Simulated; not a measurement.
# H2Ba2, a composed functional: a self-consistent calculation at fixed positions

Program: an electronic-structure code (development build), plane waves with its own PAW datasets. The cell is a known structure type with other elements put in, at an estimated volume, with no exact symmetry. It was generated, and needn't be a real material.

## Input

Lengths are in Å, energies in eV and positions fractional. Keys for the starting density, mixing and convergence are left out.

```yaml
crystal:
  lattice:
    - [4.75432149, -0.00244207, 0.02630518]
    - [2.38006775, -5.62121796, 0.06900765]
    - [-0.02135371, 0.03808968, -3.77574361]
  atoms:
    - { symbol: H, position: [0.490728, 0.930971, 0.248437] }
    - { symbol: H, position: [0.469403, 0.074124, 0.754629] }
    - { symbol: Ba, position: [0.834488, 0.351866, 0.216789] }
    - { symbol: Ba, position: [0.126761, 0.738636, 0.761191] }
kpoints:
  mp_grid: { grid: [3, 2, 3], shift: [0, 0, 0] }
magnetization:
  spin_polarized: false
scf:
  occupations: { method: fermi_dirac }
hamiltonian:
  pseudopotentials: { kind: paw }
  xc:
    exchange: pbe
    correlation: pbe
    exx: { coeff: 0.376, omega: 0.19 }
basis:
  ecutwfc: 420
```

## Result

The hybrid ran on the mesh above. Its free energy and density were then corrected to a 4×3×5 mesh, by adding the change that a PBE run showed between the two meshes.

- Free energy: -11943.4179 eV per cell, -2985.8545 eV per atom (its zero depends on the PAW datasets)
- Valence electrons: 22
- k-points at the start of the run: 10
- Spin: not polarised

Electrons near each atom are the smooth valence density's integral over a sphere (radii in Å: H 0.66, Ba 1.40). The spheres may overlap, only waves up to 11 Å⁻¹ are summed, and the values aren't ionic charges.

| Atom | Electrons |
|---|---|
| H 1 | 0.52 |
| H 2 | 0.52 |
| Ba 3 | 7.39 |
| Ba 4 | 7.40 |

Long-wave Fourier components of the smooth valence density, as its integral over the cell times exp(-iG·r), in electrons:

| h k l | d, Å | Re | Im |
|---|---|---|---|
| 0 1 0 | 5.619 | -2.94 | 1.34 |
| 1 1 0 | 4.380 | 4.26 | -1.15 |
| 1 0 0 | 4.377 | 4.95 | 0.55 |
| 0 0 1 | 3.775 | 1.33 | 0.07 |
| 0 1 -1 | 3.163 | 5.34 | -2.27 |
| 0 1 1 | 3.105 | -6.02 | 1.50 |
| 1 2 0 | 2.944 | -6.68 | 2.70 |
| 1 -1 0 | 2.941 | -7.01 | -2.65 |
| 1 1 -1 | 2.885 | 5.95 | -1.21 |
| 1 0 -1 | 2.862 | -4.31 | -0.28 |
| 1 0 1 | 2.855 | 5.18 | 1.03 |
| 1 1 1 | 2.834 | -5.10 | 0.37 |
| 0 2 0 | 2.810 | -3.16 | 2.48 |
| 2 1 0 | 2.377 | 5.04 | 0.07 |

This state isn't known to be the ground state.
